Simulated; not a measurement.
# Ni5La2Ho4, PBE: a self-consistent calculation at fixed positions

Program: an electronic-structure code (development build), plane waves with its own PAW datasets. The cell is disordered. It was generated, and needn't be a real material.

## Input

Lengths are in Å, energies in eV and positions fractional. Keys for the starting density, mixing and convergence are left out.

```yaml
crystal:
  lattice:
    - [6.687841, 1.09832, -0.377591]
    - [0.096284, 5.809539, -0.038707]
    - [-1.426171, -0.497928, 6.13158]
  atoms:
    - { symbol: Ni, position: [0.404074, 0.535706, 0.312163] }
    - { symbol: Ni, position: [0.077158, 0.068815, 0.882177] }
    - { symbol: Ni, position: [0.209815, 0.743117, 0.532735] }
    - { symbol: Ni, position: [0.510859, 0.730764, 0.825314] }
    - { symbol: La, position: [0.454314, 0.222479, 0.966365] }
    - { symbol: La, position: [0.037116, 0.629208, 0.978392] }
    - { symbol: Ho, position: [0.781177, 0.620135, 0.320272] }
    - { symbol: Ho, position: [0.72056, 0.328527, 0.667208] }
    - { symbol: Ho, position: [0.369497, 0.073977, 0.394645] }
    - { symbol: Ho, position: [0.901134, 0.091176, 0.294214] }
    - { symbol: Ni, position: [0.12204, 0.381458, 0.609755] }
kpoints:
  mp_grid: { grid: [3, 3, 3], shift: [0.0, 0.5, 0.5] }
magnetization:
  spin_polarized: false
scf:
  occupations: { method: fermi_dirac }
  lower_state_search: "off"
hamiltonian:
  pseudopotentials: { kind: paw }
  xc: pbe
basis:
  ecutwfc: 420
```

## Result

- Free energy: -86965.7421 eV per cell, -7905.9766 eV per atom (its zero depends on the PAW datasets)
- Energy extrapolated to zero smearing: -86964.4121 eV per cell
- Valence electrons: 196
- k-points at the start of the run: 14
- Spin: not polarised

Electrons near each atom are the smooth valence density's integral over a sphere (radii in Å: Ni 1.38, La 1.40, Ho 1.40). The spheres may overlap, only waves up to 11 Å⁻¹ are summed, and the values aren't ionic charges.

| Atom | Electrons |
|---|---|
| Ni 1 | 17.71 |
| Ni 2 | 17.50 |
| Ni 3 | 17.66 |
| Ni 4 | 17.39 |
| La 5 | 8.46 |
| La 6 | 8.37 |
| Ho 7 | 19.16 |
| Ho 8 | 19.21 |
| Ho 9 | 19.10 |
| Ho 10 | 19.18 |
| Ni 11 | 17.72 |

Long-wave Fourier components of the smooth valence density, as its integral over the cell times exp(-iG·r), in electrons:

| h k l | d, Å | Re | Im |
|---|---|---|---|
| 1 0 0 | 6.414 | 3.35 | -14.7 |
| 0 0 1 | 6.040 | -35.9 | -2.15 |
| 0 1 0 | 5.713 | -10.5 | -5.18 |
| 1 0 -1 | 5.177 | -8.02 | 6.93 |
| 1 1 0 | 4.652 | 21.5 | -25.7 |
| 0 1 -1 | 4.235 | 7.49 | 7.05 |
| 1 1 -1 | 4.192 | -18.4 | -6.41 |
| 0 1 1 | 4.071 | 22.6 | -1.05 |
| 1 -1 0 | 3.962 | 5.84 | 4.32 |
| 1 0 1 | 3.889 | 9.18 | 13.7 |
| 1 -1 -1 | 3.558 | 32.0 | 24.4 |
| 1 1 1 | 3.327 | 16.5 | 0.69 |
| 2 0 -1 | 3.230 | -21.5 | -20.1 |
| 2 0 0 | 3.207 | 0.18 | 6.96 |

This state isn't known to be the ground state.
